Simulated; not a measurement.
# ReF6Rb2, a composed functional: a self-consistent calculation at fixed positions

Program: an electronic-structure code (development build), plane waves with its own PAW datasets. The cell is a known structure type with other elements put in, at an estimated volume. It was generated, and needn't be a real material.

## Input

Lengths are in Å, energies in eV and positions fractional. Keys for the starting density, mixing and convergence are left out.

```yaml
crystal:
  lattice:
    - [6.17012264, 0.0, 0.0]
    - [-3.08506182, 5.34348605, 0.0]
    - [0.0, 0.0, 4.85400092]
  atoms:
    - { symbol: Re, position: [0.0, 0.0, 0.0] }
    - { symbol: F, position: [0.3027, 0.15135, 0.2165] }
    - { symbol: F, position: [0.84865, 0.15135, 0.2165] }
    - { symbol: F, position: [0.84865, 0.6973, 0.2165] }
    - { symbol: F, position: [0.15135, 0.3027, 0.7835] }
    - { symbol: F, position: [0.15135, 0.84865, 0.7835] }
    - { symbol: F, position: [0.6973, 0.84865, 0.7835] }
    - { symbol: Rb, position: [0.3333, 0.6667, 0.30027] }
    - { symbol: Rb, position: [0.6667, 0.3333, 0.69973] }
kpoints:
  mp_grid: { grid: [4, 4, 4], shift: [0.0, 0.0, 0.0] }
magnetization:
  spin_polarized: false
scf:
  occupations: { method: fermi_dirac, width: 0.013 }
  lower_state_search: "off"
hamiltonian:
  pseudopotentials: { kind: paw }
  xc:
    exchange: { pbe: { weight: 1.0, kappa: 0.72, mu: 0.239 } }
    correlation: lda
total_charge: -2
basis:
  ecutwfc: 420
```

## Result

- Free energy: -22521.0040 eV per cell, -2502.3338 eV per atom (its zero depends on the PAW datasets)
- Energy extrapolated to zero smearing: -22520.9973 eV per cell
- Valence electrons: 77
- k-points at the start of the run: 24
- Spin: not polarised

Electrons near each atom are the smooth valence density's integral over a sphere (radii in Å: Re 1.40, F 0.96, Rb 1.40). The spheres may overlap, only waves up to 11 Å⁻¹ are summed, and the values aren't ionic charges.

| Atom | Electrons |
|---|---|
| Re 1 | 14.95 |
| F 2 | 6.81 |
| F 3 | 6.81 |
| F 4 | 6.81 |
| F 5 | 6.81 |
| F 6 | 6.81 |
| F 7 | 6.81 |
| Rb 8 | 7.51 |
| Rb 9 | 7.51 |

Long-wave Fourier components of the smooth valence density, as its integral over the cell times exp(-iG·r), in electrons:

| h k l | d, Å | Re | Im |
|---|---|---|---|
| 0 1 0 | 5.343 | 16.5 | 0.00 |
| 1 0 0 | 5.343 | 16.5 | 0.00 |
| 1 -1 0 | 5.343 | 16.5 | 0.00 |
| 0 0 1 | 4.854 | 15.8 | 0.00 |
| 0 1 1 | 3.593 | 13.6 | 0.00 |
| 0 1 -1 | 3.593 | 13.1 | 0.00 |
| 1 0 1 | 3.593 | 13.1 | 0.00 |
| 1 0 -1 | 3.593 | 13.6 | 0.00 |
| 1 -1 1 | 3.593 | 13.6 | 0.00 |
| 1 -1 -1 | 3.593 | 13.1 | 0.00 |
| 1 1 0 | 3.085 | 6.90 | 0.00 |
| 1 -2 0 | 3.085 | 6.90 | 0.00 |
| 2 -1 0 | 3.085 | 6.90 | 0.00 |
| 0 2 0 | 2.672 | -11.1 | 0.00 |

This state isn't known to be the ground state.
